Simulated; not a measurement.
# I4SbCu, PBE: a self-consistent calculation at fixed positions

Program: an electronic-structure code (development build), plane waves with its own PAW datasets. The cell is a known structure type with other elements put in, at an estimated volume. It was generated, and needn't be a real material.

## Input

Lengths are in Å, energies in eV and positions fractional. Keys for the starting density, mixing and convergence are left out.

```yaml
crystal:
  lattice:
    - [0.0, 6.195364, 0.0]
    - [6.195364, 0.0, 0.0]
    - [3.097682, 3.097682, -5.816818]
  atoms:
    - { symbol: I, position: [0.63705, 0.62495, 0.24778] }
    - { symbol: I, position: [0.37505, 0.88483, 0.75222] }
    - { symbol: I, position: [0.11517, 0.12727, 0.24778] }
    - { symbol: I, position: [0.87273, 0.36295, 0.75222] }
    - { symbol: Sb, position: [0.75, 0.25, 0.5] }
    - { symbol: Cu, position: [0.5, 0.5, 0.0] }
kpoints:
  mp_grid: { grid: [4, 4, 3], shift: [0.0, 0.0, 0.0] }
magnetization:
  spin_polarized: false
scf:
  occupations: { method: fermi_dirac }
  lower_state_search: "off"
hamiltonian:
  pseudopotentials: { kind: paw }
  xc: pbe
basis:
  ecutwfc: 420
```

## Result

- Free energy: -43160.1225 eV per cell, -7193.3538 eV per atom (its zero depends on the PAW datasets)
- Energy extrapolated to zero smearing: -43160.1220 eV per cell
- Valence electrons: 102
- k-points at the start of the run: 26
- Spin: not polarised

Electrons near each atom are the smooth valence density's integral over a sphere (radii in Å: I 1.40, Sb 1.40, Cu 1.40). The spheres may overlap, only waves up to 11 Å⁻¹ are summed, and the values aren't ionic charges.

| Atom | Electrons |
|---|---|
| I 1 | 15.20 |
| I 2 | 15.20 |
| I 3 | 15.20 |
| I 4 | 15.20 |
| Sb 5 | 13.35 |
| Cu 6 | 18.35 |

Long-wave Fourier components of the smooth valence density, as its integral over the cell times exp(-iG·r), in electrons:

| h k l | d, Å | Re | Im |
|---|---|---|---|
| 0 0 1 | 5.817 | 5.78 | 0.00 |
| 0 1 0 | 5.468 | -16.1 | -13.8 |
| 0 1 1 | 5.468 | -16.1 | 13.8 |
| 1 0 0 | 5.468 | -16.1 | 13.8 |
| 1 0 1 | 5.468 | -16.1 | -13.8 |
| 1 1 1 | 4.381 | 5.31 | 0.00 |
| 1 -1 0 | 4.381 | 5.31 | 0.00 |
| 1 1 0 | 3.499 | 25.4 | -45.5 |
| 1 1 2 | 3.499 | 25.4 | 45.5 |
| 1 -1 1 | 3.499 | 25.4 | -45.5 |
| 1 -1 -1 | 3.499 | 25.4 | 45.5 |
| 0 1 2 | 3.287 | -16.0 | -8.18 |
| 0 1 -1 | 3.287 | -16.0 | 8.18 |
| 1 0 2 | 3.287 | -16.0 | 8.18 |

This state isn't known to be the ground state.
